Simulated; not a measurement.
# CBiS2, PBE: a self-consistent calculation at fixed positions

Program: an electronic-structure code (development build), plane waves with its own PAW datasets. The cell is a known structure type with other elements put in, then strained and with its atoms displaced. It was generated, and needn't be a real material.

## Input

Lengths are in Å, energies in eV and positions fractional. Keys for the starting density, mixing and convergence are left out.

```yaml
crystal:
  lattice:
    - [1.833896, 3.223801, -0.026481]
    - [-1.892297, 3.257519, -0.001019]
    - [-0.025765, -2.188645, 6.604673]
  atoms:
    - { symbol: C, position: [0.482281, 0.506809, 0.495801] }
    - { symbol: Bi, position: [0.017734, 0.002565, 0.004611] }
    - { symbol: S, position: [0.252261, 0.25892, 0.789612] }
    - { symbol: S, position: [0.748672, 0.737473, 0.216129] }
kpoints:
  mp_grid: { grid: [6, 6, 3], shift: [0.5, 0.5, 0.5] }
magnetization:
  spin_polarized: false
scf:
  occupations: { method: fermi_dirac }
  lower_state_search: "off"
hamiltonian:
  pseudopotentials: { kind: paw }
  xc: pbe
basis:
  ecutwfc: 420
```

## Result

- Free energy: -14444.4087 eV per cell, -3611.1022 eV per atom (its zero depends on the PAW datasets)
- Energy extrapolated to zero smearing: -14444.3528 eV per cell
- Valence electrons: 31
- k-points at the start of the run: 54
- Spin: not polarised

Electrons near each atom are the smooth valence density's integral over a sphere (radii in Å: C 1.06, Bi 1.40, S 1.32). The spheres may overlap, only waves up to 11 Å⁻¹ are summed, and the values aren't ionic charges.

| Atom | Electrons |
|---|---|
| C 1 | 2.89 |
| Bi 2 | 13.00 |
| S 3 | 5.35 |
| S 4 | 5.36 |

Long-wave Fourier components of the smooth valence density, as its integral over the cell times exp(-iG·r), in electrons:

| h k l | d, Å | Re | Im |
|---|---|---|---|
| 0 0 1 | 6.595 | 11.5 | -0.49 |
| 0 0 2 | 3.297 | 5.64 | -0.19 |
| 0 1 0 | 3.216 | 5.73 | -0.04 |
| 1 1 -1 | 3.202 | 5.17 | -0.92 |
| 1 0 0 | 3.155 | 5.89 | -1.15 |
| 0 1 -1 | 3.085 | 4.84 | -0.20 |
| 1 1 0 | 3.071 | 4.71 | -0.92 |
| 1 0 -1 | 3.063 | 4.86 | -0.56 |
| 0 1 1 | 2.729 | 13.1 | -0.37 |
| 1 1 -2 | 2.721 | 12.9 | -0.26 |
| 1 0 1 | 2.670 | 12.6 | -0.80 |
| 1 0 -2 | 2.510 | 3.11 | -0.48 |
| 0 1 -2 | 2.505 | 3.27 | 0.35 |
| 1 1 1 | 2.496 | 3.47 | -1.13 |

This state isn't known to be the ground state.
